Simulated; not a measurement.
# PbTe4Ag2Rb2, a composed functional: a self-consistent calculation at fixed positions

Program: an electronic-structure code (development build), plane waves with its own PAW datasets. The cell is a known structure type with other elements put in, at an estimated volume, with no exact symmetry. It was generated, and needn't be a real material.

## Input

Lengths are in Å, energies in eV and positions fractional. Keys for the starting density, mixing and convergence are left out.

```yaml
crystal:
  lattice:
    - [6.25360779, 0.08997294, 0.01886648]
    - [3.02198314, -7.90352909, -0.00042588]
    - [-0.01889568, -0.00847627, -6.43854942]
  atoms:
    - { symbol: Pb, position: [0.995915, 0.996273, 0.991437] }
    - { symbol: Te, position: [0.14108, 0.215706, 0.242996] }
    - { symbol: Te, position: [0.861929, 0.77963, 0.242741] }
    - { symbol: Te, position: [0.34577, 0.782805, 0.756623] }
    - { symbol: Te, position: [0.649837, 0.220317, 0.758627] }
    - { symbol: Ag, position: [0.001417, 0.002744, 0.498826] }
    - { symbol: Ag, position: [0.48612, 0.006356, 0.007712] }
    - { symbol: Rb, position: [0.499419, 0.50262, 0.262344] }
    - { symbol: Rb, position: [0.98916, 0.499307, 0.754148] }
kpoints:
  mp_grid: { grid: [3, 3, 3], shift: [0.0, 0.5, 0.5] }
magnetization:
  spin_polarized: false
scf:
  occupations: { method: methfessel_paxton, width: 0.1759 }
  lower_state_search: "off"
hamiltonian:
  pseudopotentials: { kind: paw }
  xc: { exchange: pbe, correlation: none }
basis:
  ecutwfc: 420
```

## Result

- Free energy: -60865.1955 eV per cell, -6762.7995 eV per atom (its zero depends on the PAW datasets)
- Energy extrapolated to zero smearing: -60865.2011 eV per cell
- Valence electrons: 134
- k-points at the start of the run: 14
- Spin: not polarised

Electrons near each atom are the smooth valence density's integral over a sphere (radii in Å: Pb 1.40, Te 1.40, Ag 1.40, Rb 1.40). The spheres may overlap, only waves up to 11 Å⁻¹ are summed, and the values aren't ionic charges.

| Atom | Electrons |
|---|---|
| Pb 1 | 12.13 |
| Te 2 | 14.17 |
| Te 3 | 14.16 |
| Te 4 | 14.17 |
| Te 5 | 14.16 |
| Ag 6 | 18.05 |
| Ag 7 | 18.07 |
| Rb 8 | 7.43 |
| Rb 9 | 7.43 |

Long-wave Fourier components of the smooth valence density, as its integral over the cell times exp(-iG·r), in electrons:

| h k l | d, Å | Re | Im |
|---|---|---|---|
| 0 1 0 | 7.946 | 44.2 | -0.60 |
| 0 0 1 | 6.438 | 14.0 | -0.32 |
| 1 0 0 | 5.873 | 13.2 | -1.27 |
| 1 1 0 | 5.764 | 13.0 | -1.28 |
| 0 1 1 | 5.008 | 11.5 | -0.72 |
| 0 1 -1 | 4.997 | 11.0 | 0.20 |
| 1 0 -1 | 4.353 | -19.7 | 15.9 |
| 1 0 1 | 4.325 | -20.6 | -17.4 |
| 1 1 -1 | 4.304 | -21.4 | -21.0 |
| 1 1 1 | 4.285 | -21.1 | 21.5 |
| 1 -1 0 | 4.098 | 8.71 | -3.01 |
| 1 2 0 | 3.988 | 8.14 | -0.02 |
| 0 2 0 | 3.973 | 7.34 | -1.60 |
| 1 -1 -1 | 3.466 | -20.0 | 44.5 |

This state isn't known to be the ground state.
